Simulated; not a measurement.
# Cu2F4, PBE +U: a self-consistent calculation at fixed positions

Program: an electronic-structure code (development build), plane waves with its own PAW datasets. The cell is strained, with displaced atoms. It was generated, and needn't be a real material.

## Input

Lengths are in Å, energies in eV and positions fractional. Keys for the starting density, mixing and convergence are left out.

```yaml
crystal:
  lattice:
    - [3.44637, -0.015095, -0.014185]
    - [-0.020843, 4.679821, 0.047717]
    - [0.541228, 0.045488, 4.735093]
  atoms:
    - { symbol: Cu, position: [0.988369, 0.002034, 0.002876], spin: 1.0 }
    - { symbol: Cu, position: [0.474504, 0.52673, 0.509823], spin: 1.0 }
    - { symbol: F, position: [0.945907, 0.313284, 0.278482], spin: 0.0 }
    - { symbol: F, position: [0.553752, 0.800071, 0.191531], spin: 0.0 }
    - { symbol: F, position: [0.046731, 0.720183, 0.709073], spin: 0.0 }
    - { symbol: F, position: [0.476783, 0.212228, 0.787206], spin: 0.0 }
kpoints:
  mp_grid: { grid: [5, 4, 4], shift: [0.5, 0.0, 0.5] }
magnetization:
  spin_polarized: true
scf:
  occupations: { method: cold, width: 0.0322 }
hamiltonian:
  pseudopotentials: { kind: paw }
  xc: pbe
  hubbard:
    projectors: all-electron-ortho-atomic
    sites: [{ species: Cu, l: d, u_eff: 4.21 }]
basis:
  ecutwfc: 420
```

## Result

- Free energy: -16480.3593 eV per cell, -2746.7265 eV per atom (its zero depends on the PAW datasets)
- Energy extrapolated to zero smearing: -16480.3593 eV per cell
- Valence electrons: 66
- k-points at the start of the run: 40
- Spin: collinear
- Total spin moment of the cell: about 0.0 μB

Electrons near each atom are the smooth valence density's integral over a sphere (radii in Å: Cu 1.40, F 0.96). The spheres may overlap, only waves up to 11 Å⁻¹ are summed, and the values aren't ionic charges. The spin moments are the program's own, from other spheres that don't overlap.

| Atom | Electrons | Spin moment, μB |
|---|---|---|
| Cu 1 | 18.52 | 0.75 |
| Cu 2 | 18.45 | -0.74 |
| F 3 | 6.67 | 0.01 |
| F 4 | 6.71 | 0.01 |
| F 5 | 6.70 | -0.01 |
| F 6 | 6.68 | -0.01 |

Long-wave Fourier components of the smooth valence density, as its integral over the cell times exp(-iG·r), in electrons:

| h k l | d, Å | Re | Im |
|---|---|---|---|
| 0 0 1 | 4.737 | 1.05 | 0.85 |
| 0 1 0 | 4.679 | 0.04 | 2.75 |
| 1 0 0 | 3.425 | -0.03 | 0.04 |
| 0 1 1 | 3.363 | 31.0 | -2.88 |
| 0 1 -1 | 3.296 | 31.4 | -2.12 |
| 1 0 1 | 2.933 | 28.7 | 2.25 |
| 1 -1 0 | 2.779 | 20.6 | 4.92 |
| 1 1 0 | 2.749 | 22.7 | 1.40 |
| 1 0 -1 | 2.642 | 16.4 | 5.16 |
| 1 1 1 | 2.488 | -18.9 | 2.53 |
| 1 -1 1 | 2.481 | 18.3 | -1.01 |
| 0 0 2 | 2.368 | 9.38 | -3.75 |
| 0 2 0 | 2.340 | 9.29 | -2.29 |
| 1 -1 -1 | 2.320 | -14.1 | -2.96 |

This state isn't known to be the ground state.
